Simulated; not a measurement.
# Ir, r2SCAN: a self-consistent calculation at fixed positions

Program: an electronic-structure code (development build), plane waves with its own PAW datasets. The system is an isolated atom, molecule or cluster in a periodic box.

## Input

Lengths are in Å, energies in eV and positions fractional. Keys for the starting density, mixing and convergence are left out.

```yaml
crystal:
  lattice:
    - [11.282778, 0.0, 0.0]
    - [0.0, 10.822592, 0.0]
    - [0.0, 0.0, 11.056669]
  atoms:
    - { symbol: Ir, position: [0.5, 0.5, 0.5], spin: 3.0 }
kpoints:
  mp_grid: { grid: [1, 1, 1], shift: [0.0, 0.0, 0.0] }
magnetization:
  spin_polarized: true
scf:
  occupations: { method: fermi_dirac, width: 0.0371 }
hamiltonian:
  pseudopotentials: { kind: paw }
  xc: r2scan
basis:
  ecutwfc: 500
```

## Result

- Free energy: -11941.5993 eV per cell, -11941.5993 eV per atom (its zero depends on the PAW datasets)
- Energy extrapolated to zero smearing: -11941.5993 eV per cell
- Valence electrons: 17
- k-points at the start of the run: 1 (the crystal's symmetry wasn't imposed)
- Spin: collinear
- Total spin moment of the cell: about 3.0 μB

Electrons near each atom are the smooth valence density's integral over a sphere (radii in Å: Ir 1.40). The spheres may overlap, only waves up to 11 Å⁻¹ are summed, and the values aren't ionic charges. The spin moments are the program's own, from other spheres that don't overlap.

| Atom | Electrons | Spin moment, μB |
|---|---|---|
| Ir 1 | 15.26 | 3.00 |

Long-wave Fourier components of the smooth valence density, as its integral over the cell times exp(-iG·r), in electrons:

| h k l | d, Å | Re | Im |
|---|---|---|---|
| 1 0 0 | 11.283 | -16.3 | 0.00 |
| 0 0 1 | 11.057 | -16.2 | 0.00 |
| 0 1 0 | 10.823 | -16.2 | 0.00 |
| 1 0 1 | 7.897 | 15.6 | 0.00 |
| 1 0 -1 | 7.897 | 15.6 | 0.00 |
| 1 1 0 | 7.810 | 15.5 | 0.00 |
| 1 -1 0 | 7.810 | 15.6 | 0.00 |
| 0 1 1 | 7.734 | 15.5 | 0.00 |
| 0 1 -1 | 7.734 | 15.5 | 0.00 |
| 1 1 1 | 6.379 | -14.8 | 0.00 |
| 1 1 -1 | 6.379 | -14.8 | 0.00 |
| 1 -1 1 | 6.379 | -14.9 | 0.00 |
| 1 -1 -1 | 6.379 | -14.9 | 0.00 |
| 2 0 0 | 5.641 | 14.4 | 0.00 |

This state isn't known to be the ground state.
